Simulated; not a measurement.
# I2O6Li2, a composed functional: a self-consistent calculation at fixed positions

Program: an electronic-structure code (development build), plane waves with its own PAW datasets. The cell is strained, with displaced atoms. It was generated, and needn't be a real material.

## Input

Lengths are in Å, energies in eV and positions fractional. Keys for the starting density, mixing and convergence are left out.

```yaml
crystal:
  lattice:
    - [2.697601, 4.544935, -0.035033]
    - [-2.753666, 4.577305, -0.022877]
    - [-0.011475, -0.031563, 5.083837]
  atoms:
    - { symbol: I, position: [0.331777, 0.308961, 0.220056] }
    - { symbol: I, position: [0.654722, 0.640403, 0.741287] }
    - { symbol: O, position: [0.374328, 0.651075, 0.973203] }
    - { symbol: O, position: [0.355096, 0.982751, 0.503603] }
    - { symbol: O, position: [0.015505, 0.30673, 0.986478] }
    - { symbol: O, position: [0.65699, 0.371375, 0.479741] }
    - { symbol: O, position: [0.676736, 0.003766, 0.988564] }
    - { symbol: O, position: [0.001656, 0.650559, 0.481917] }
    - { symbol: Li, position: [0.986227, 0.981595, 0.214925] }
    - { symbol: Li, position: [0.988879, 0.000968, 0.739859] }
kpoints:
  mp_grid: { grid: [3, 3, 2], shift: [0, 0, 0] }
magnetization:
  spin_polarized: false
scf:
  occupations: { method: fermi_dirac, width: 0.0836 }
hamiltonian:
  pseudopotentials: { kind: paw }
  xc:
    exchange: pbe
    correlation: pbe
    exx: { coeff: 0.23, omega: 0.322 }
basis:
  ecutwfc: 420
```

## Result

The hybrid ran on the mesh above. Its free energy and density were then corrected to a 4×4×4 mesh, by adding the change that a PBE run showed between the two meshes.

- Free energy: -18836.1946 eV per cell, -1883.6195 eV per atom (its zero depends on the PAW datasets)
- Valence electrons: 76
- k-points at the start of the run: 10
- Spin: not polarised

Electrons near each atom are the smooth valence density's integral over a sphere (radii in Å: I 1.40, O 0.95, Li 1.40). The spheres may overlap, only waves up to 11 Å⁻¹ are summed, and the values aren't ionic charges.

| Atom | Electrons |
|---|---|
| I 1 | 14.80 |
| I 2 | 15.23 |
| O 3 | 5.72 |
| O 4 | 5.58 |
| O 5 | 5.64 |
| O 6 | 5.68 |
| O 7 | 5.63 |
| O 8 | 5.57 |
| Li 9 | 3.08 |
| Li 10 | 2.99 |

Long-wave Fourier components of the smooth valence density, as the integral over the cell of the density times exp(-iG·r), in electrons:

| h k l | d, Å | Re | Im |
|---|---|---|---|
| 0 0 1 | 5.083 | 2.02 | 0.84 |
| 0 1 0 | 4.704 | -9.51 | -1.51 |
| 1 0 0 | 4.654 | -10.7 | 0.49 |
| 1 1 0 | 4.561 | -7.27 | -3.64 |
| 0 1 -1 | 3.457 | 20.0 | -1.71 |
| 1 0 -1 | 3.451 | 16.9 | -0.40 |
| 0 1 1 | 3.448 | -16.5 | -6.39 |
| 1 1 -1 | 3.416 | -19.0 | -1.38 |
| 1 0 1 | 3.415 | -17.4 | -3.18 |
| 1 1 1 | 3.374 | 19.5 | 6.31 |
| 1 -1 0 | 2.725 | 11.4 | -0.58 |
| 1 2 0 | 2.669 | 7.27 | 7.27 |
| 2 1 0 | 2.642 | 7.06 | 6.69 |
| 0 0 2 | 2.542 | 3.50 | -0.76 |

This state isn't known to be the ground state.
